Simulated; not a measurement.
# Lu2Se, PBE: a self-consistent calculation at fixed positions

Program: an electronic-structure code (development build), plane waves with its own PAW datasets. The cell is a known structure type with other elements put in, at an estimated volume. It was generated, and needn't be a real material.

## Input

Lengths are in Å, energies in eV and positions fractional. Keys for the starting density, mixing and convergence are left out.

```yaml
crystal:
  lattice:
    - [0.0, 3.482826, 3.482826]
    - [3.482826, 0.0, 3.482826]
    - [3.482826, 3.482826, 0.0]
  atoms:
    - { symbol: Lu, position: [0.25, 0.25, 0.25] }
    - { symbol: Lu, position: [0.75, 0.75, 0.75] }
    - { symbol: Se, position: [0.0, 0.0, 0.0] }
kpoints:
  mp_grid: { grid: [5, 5, 5], shift: [0.0, 0.0, 0.0] }
magnetization:
  spin_polarized: false
scf:
  occupations: { method: fermi_dirac, width: 0.0303 }
  lower_state_search: "off"
hamiltonian:
  pseudopotentials: { kind: paw }
  xc: pbe
basis:
  ecutwfc: 420
```

## Result

- Free energy: -34935.1847 eV per cell, -11645.0616 eV per atom (its zero depends on the PAW datasets)
- Energy extrapolated to zero smearing: -34935.1746 eV per cell
- Valence electrons: 66
- k-points at the start of the run: 10
- Spin: not polarised

Electrons near each atom are the smooth valence density's integral over a sphere (radii in Å: Lu 1.40, Se 1.40). The spheres may overlap, only waves up to 11 Å⁻¹ are summed, and the values aren't ionic charges.

| Atom | Electrons |
|---|---|
| Lu 1 | 22.80 |
| Lu 2 | 22.80 |
| Se 3 | 15.07 |

Long-wave Fourier components of the smooth valence density, as its integral over the cell times exp(-iG·r), in electrons:

| h k l | d, Å | Re | Im |
|---|---|---|---|
| 0 0 1 | 4.022 | 12.6 | 0.00 |
| 0 1 0 | 4.022 | 12.6 | 0.00 |
| 1 0 0 | 4.022 | 12.6 | 0.00 |
| 1 1 1 | 4.022 | 12.6 | 0.00 |
| 0 1 1 | 3.483 | -25.1 | 0.00 |
| 1 0 1 | 3.483 | -25.1 | 0.00 |
| 1 1 0 | 3.483 | -25.1 | 0.00 |
| 0 1 -1 | 2.463 | 39.6 | 0.00 |
| 1 0 -1 | 2.463 | 39.6 | 0.00 |
| 1 1 2 | 2.463 | 39.6 | 0.00 |
| 1 2 1 | 2.463 | 39.6 | 0.00 |
| 1 -1 0 | 2.463 | 39.6 | 0.00 |
| 2 1 1 | 2.463 | 39.6 | 0.00 |
| 0 1 2 | 2.100 | 8.07 | 0.00 |

This state isn't known to be the ground state.
